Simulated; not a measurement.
# Sb2Na6Fe, a composed functional: a self-consistent calculation at fixed positions

Program: an electronic-structure code (development build), plane waves with its own PAW datasets. The cell is a known structure type with other elements put in, at an estimated volume. It was generated, and needn't be a real material.

## Input

Lengths are in Å, energies in eV and positions fractional. Keys for the starting density, mixing and convergence are left out.

```yaml
crystal:
  lattice:
    - [7.749875, 0.0, 0.0]
    - [-3.874937, 6.711593, 0.0]
    - [0.0, 0.0, 3.968396]
  atoms:
    - { symbol: Sb, position: [0.3333, 0.6667, 0.0] }
    - { symbol: Sb, position: [0.6667, 0.3333, 0.0] }
    - { symbol: Na, position: [0.599, 0.0, 0.5] }
    - { symbol: Na, position: [0.401, 0.401, 0.5] }
    - { symbol: Na, position: [0.0, 0.599, 0.5] }
    - { symbol: Fe, position: [0.0, 0.0, 0.5] }
    - { symbol: Na, position: [0.235, 0.0, 0.0] }
    - { symbol: Na, position: [0.765, 0.765, 0.0] }
    - { symbol: Na, position: [0.0, 0.235, 0.0] }
kpoints:
  mp_grid: { grid: [2, 2, 3], shift: [0, 0, 0] }
magnetization:
  spin_polarized: false
scf:
  occupations: { method: gaussian, width: 0.1911 }
hamiltonian:
  pseudopotentials: { kind: paw }
  xc:
    exchange: pbe
    correlation: pbe
    exx: { coeff: 0.425, omega: 0.257 }
basis:
  ecutwfc: 420
```

## Result

The hybrid ran on the mesh above. Its free energy and density were then corrected to a 3×3×5 mesh, by adding the change that a PBE run showed between the two meshes.

- Free energy: -26377.1010 eV per cell, -2930.7890 eV per atom (its zero depends on the PAW datasets)
- Valence electrons: 100
- k-points at the start of the run: 6
- Spin: not polarised

Electrons near each atom are the smooth valence density's integral over a sphere (radii in Å: Sb 1.40, Na 1.40, Fe 1.40). The spheres may overlap, only waves up to 11 Å⁻¹ are summed, and the values aren't ionic charges.

| Atom | Electrons |
|---|---|
| Sb 1 | 13.13 |
| Sb 2 | 13.13 |
| Na 3 | 8.35 |
| Na 4 | 8.35 |
| Na 5 | 8.35 |
| Fe 6 | 15.30 |
| Na 7 | 8.44 |
| Na 8 | 8.41 |
| Na 9 | 8.44 |

Long-wave Fourier components of the smooth valence density, as its integral over the cell times exp(-iG·r), in electrons:

| h k l | d, Å | Re | Im |
|---|---|---|---|
| 1 0 0 | 6.712 | 6.05 | -0.01 |
| 0 1 0 | 6.712 | 6.05 | -0.01 |
| 1 -1 0 | 6.712 | 5.99 | 0.00 |
| 0 0 1 | 3.968 | 8.80 | 0.00 |
| 1 1 0 | 3.875 | 19.3 | 2.28 |
| 1 -2 0 | 3.875 | 19.1 | 2.30 |
| 2 -1 0 | 3.875 | 19.1 | -2.30 |
| 0 1 1 | 3.416 | -9.54 | -0.01 |
| 0 1 -1 | 3.416 | -9.54 | -0.01 |
| 1 0 1 | 3.416 | -9.54 | -0.01 |
| 1 0 -1 | 3.416 | -9.54 | -0.01 |
| 1 -1 1 | 3.416 | -9.50 | 0.00 |
| 1 -1 -1 | 3.416 | -9.50 | 0.00 |
| 2 0 0 | 3.356 | 7.29 | -0.01 |

This state isn't known to be the ground state.
